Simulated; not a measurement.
# Tb2As4Cu2, PBE: a self-consistent calculation at fixed positions

Program: an electronic-structure code (development build), plane waves with its own PAW datasets. The cell is disordered. It was generated, and needn't be a real material.

## Input

Lengths are in Å, energies in eV and positions fractional. Keys for the starting density, mixing and convergence are left out.

```yaml
crystal:
  lattice:
    - [5.363275, 0.353092, -0.004659]
    - [0.953239, 4.783073, 0.172364]
    - [-1.119775, 0.457952, 6.470289]
  atoms:
    - { symbol: Tb, position: [0.226252, 0.497552, 0.68305] }
    - { symbol: Tb, position: [0.044265, 0.088059, 0.338149] }
    - { symbol: As, position: [0.589121, 0.986702, 0.543333] }
    - { symbol: As, position: [0.180368, 0.637862, 0.090395] }
    - { symbol: As, position: [0.697129, 0.651038, 0.038695] }
    - { symbol: As, position: [0.83972, 0.17335, 0.818705] }
    - { symbol: Cu, position: [0.571995, 0.537395, 0.381514] }
    - { symbol: Cu, position: [0.507838, 0.164804, 0.091941] }
kpoints:
  mp_grid: { grid: [4, 4, 3], shift: [0.5, 0.5, 0.5] }
magnetization:
  spin_polarized: false
scf:
  occupations: { method: fermi_dirac }
  lower_state_search: "off"
hamiltonian:
  pseudopotentials: { kind: paw }
  xc: pbe
basis:
  ecutwfc: 420
```

## Result

- Free energy: -52554.8065 eV per cell, -6569.3508 eV per atom (its zero depends on the PAW datasets)
- Energy extrapolated to zero smearing: -52553.9861 eV per cell
- Valence electrons: 136
- k-points at the start of the run: 24
- Spin: not polarised

Electrons near each atom are the smooth valence density's integral over a sphere (radii in Å: Tb 1.40, As 1.40, Cu 1.40). The spheres may overlap, only waves up to 11 Å⁻¹ are summed, and the values aren't ionic charges.

| Atom | Electrons |
|---|---|
| Tb 1 | 16.90 |
| Tb 2 | 16.92 |
| As 3 | 14.12 |
| As 4 | 14.19 |
| As 5 | 14.04 |
| As 6 | 13.98 |
| Cu 7 | 18.56 |
| Cu 8 | 18.49 |

Long-wave Fourier components of the smooth valence density, as its integral over the cell times exp(-iG·r), in electrons:

| h k l | d, Å | Re | Im |
|---|---|---|---|
| 0 0 1 | 6.445 | 3.47 | -15.3 |
| 1 0 0 | 5.096 | -18.2 | 6.87 |
| 0 1 0 | 4.680 | -7.13 | -9.09 |
| 1 0 -1 | 4.430 | 1.17 | -7.24 |
| 1 1 0 | 4.046 | 11.5 | 13.0 |
| 0 1 1 | 4.020 | 1.09 | -1.82 |
| 1 0 1 | 3.671 | 2.77 | 13.1 |
| 0 1 -1 | 3.590 | -8.57 | 3.22 |
| 1 1 -1 | 3.506 | 9.38 | 20.2 |
| 1 1 1 | 3.353 | -22.6 | 5.90 |
| 0 0 2 | 3.223 | 9.47 | -8.79 |
| 1 -1 0 | 3.053 | 2.69 | 14.1 |
| 1 0 -2 | 2.994 | -6.15 | -1.65 |
| 1 -1 -1 | 2.990 | 9.69 | 3.04 |

This state isn't known to be the ground state.
